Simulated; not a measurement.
# Ge2HoRh2, RPBE: a self-consistent calculation at fixed positions

Program: an electronic-structure code (development build), plane waves with its own PAW datasets. The cell is a known structure type with other elements put in, at an estimated volume. It was generated, and needn't be a real material.

## Input

Lengths are in Å, energies in eV and positions fractional. Keys for the starting density, mixing and convergence are left out.

```yaml
crystal:
  lattice:
    - [0.0, 4.236074, 0.0]
    - [4.236074, 0.0, 0.0]
    - [2.118037, 2.118037, -5.034962]
  atoms:
    - { symbol: Ge, position: [0.3765, 0.3765, 0.247] }
    - { symbol: Ge, position: [0.6235, 0.6235, 0.753] }
    - { symbol: Ho, position: [0.0, 0.0, 0.0] }
    - { symbol: Rh, position: [0.75, 0.25, 0.5] }
    - { symbol: Rh, position: [0.25, 0.75, 0.5] }
kpoints:
  mp_grid: { grid: [5, 5, 4], shift: [0.5, 0.5, 0.0] }
magnetization:
  spin_polarized: false
scf:
  occupations: { method: fermi_dirac }
  lower_state_search: "off"
hamiltonian:
  pseudopotentials: { kind: paw }
  xc: rpbe
basis:
  ecutwfc: 420
```

## Result

- Free energy: -32754.7832 eV per cell, -6550.9566 eV per atom (its zero depends on the PAW datasets)
- Energy extrapolated to zero smearing: -32754.4117 eV per cell
- Valence electrons: 83
- k-points at the start of the run: 33
- Spin: not polarised

Electrons near each atom are the smooth valence density's integral over a sphere (radii in Å: Ge 1.40, Ho 1.40, Rh 1.40). The spheres may overlap, only waves up to 11 Å⁻¹ are summed, and the values aren't ionic charges.

| Atom | Electrons |
|---|---|
| Ge 1 | 13.38 |
| Ge 2 | 13.38 |
| Ho 3 | 18.90 |
| Rh 4 | 16.44 |
| Rh 5 | 16.44 |

Long-wave Fourier components of the smooth valence density, as its integral over the cell times exp(-iG·r), in electrons:

| h k l | d, Å | Re | Im |
|---|---|---|---|
| 0 0 1 | 5.035 | -10.7 | 0.00 |
| 0 1 0 | 3.905 | 0.09 | 0.00 |
| 0 1 1 | 3.905 | 0.09 | 0.00 |
| 1 0 0 | 3.905 | 0.09 | 0.00 |
| 1 0 1 | 3.905 | 0.09 | 0.00 |
| 1 1 1 | 2.995 | 11.4 | 0.00 |
| 1 -1 0 | 2.995 | 11.4 | 0.00 |
| 0 1 2 | 2.631 | 24.5 | 0.00 |
| 0 1 -1 | 2.631 | 24.5 | 0.00 |
| 1 0 2 | 2.631 | 24.5 | 0.00 |
| 1 0 -1 | 2.631 | 24.5 | 0.00 |
| 1 1 0 | 2.574 | 30.9 | 0.00 |
| 1 1 2 | 2.574 | 30.9 | 0.00 |
| 1 -1 1 | 2.574 | 30.9 | 0.00 |

This state isn't known to be the ground state.
